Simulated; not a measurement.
# Cl2H2Ca, a composed functional: a self-consistent calculation at fixed positions

Program: an electronic-structure code (development build), plane waves with its own PAW datasets. The cell is a known structure type with other elements put in, at an estimated volume. It was generated, and needn't be a real material.

## Input

Lengths are in Å, energies in eV and positions fractional. Keys for the starting density, mixing and convergence are left out.

```yaml
crystal:
  lattice:
    - [4.232034, 0.0, 0.0]
    - [-2.116017, 3.665055, 0.0]
    - [0.0, 0.0, 5.790895]
  atoms:
    - { symbol: Cl, position: [0.3333, 0.6667, 0.7663] }
    - { symbol: Cl, position: [0.6667, 0.3333, 0.2337] }
    - { symbol: H, position: [0.3333, 0.6667, 0.5744] }
    - { symbol: H, position: [0.6667, 0.3333, 0.4256] }
    - { symbol: Ca, position: [0.0, 0.0, 0.0] }
kpoints:
  mp_grid: { grid: [5, 5, 3], shift: [0.0, 0.0, 0.5] }
magnetization:
  spin_polarized: false
scf:
  occupations: { method: fermi_dirac }
  lower_state_search: "off"
hamiltonian:
  pseudopotentials: { kind: paw }
  xc: { exchange: r2scan, correlation: pbe }
basis:
  ecutwfc: 500
```

## Result

- Free energy: -4018.9314 eV per cell, -803.7863 eV per atom (its zero depends on the PAW datasets)
- Energy extrapolated to zero smearing: -4018.8929 eV per cell
- Valence electrons: 26
- k-points at the start of the run: 24
- Spin: not polarised

Electrons near each atom are the smooth valence density's integral over a sphere (radii in Å: Cl 1.28, H 0.66, Ca 1.40). The spheres may overlap, only waves up to 11 Å⁻¹ are summed, and the values aren't ionic charges.

| Atom | Electrons |
|---|---|
| Cl 1 | 6.64 |
| Cl 2 | 6.64 |
| H 3 | 1.05 |
| H 4 | 1.05 |
| Ca 5 | 8.55 |

Long-wave Fourier components of the smooth valence density, as its integral over the cell times exp(-iG·r), in electrons:

| h k l | d, Å | Re | Im |
|---|---|---|---|
| 0 0 1 | 5.791 | 7.88 | 0.00 |
| 0 1 0 | 3.665 | 1.51 | 0.00 |
| 1 0 0 | 3.665 | 1.51 | 0.00 |
| 1 -1 0 | 3.665 | 1.50 | 0.00 |
| 1 0 1 | 3.097 | 12.6 | 0.00 |
| 1 0 -1 | 3.097 | -0.70 | 0.00 |
| 0 1 1 | 3.097 | -0.70 | 0.00 |
| 0 1 -1 | 3.097 | 12.6 | 0.00 |
| 1 -1 1 | 3.097 | -0.70 | 0.00 |
| 1 -1 -1 | 3.097 | 12.6 | 0.00 |
| 0 0 2 | 2.895 | -0.63 | 0.00 |
| 0 1 2 | 2.272 | 6.12 | 0.00 |
| 0 1 -2 | 2.272 | 6.11 | 0.00 |
| 1 0 2 | 2.272 | 6.11 | 0.00 |

This state isn't known to be the ground state.
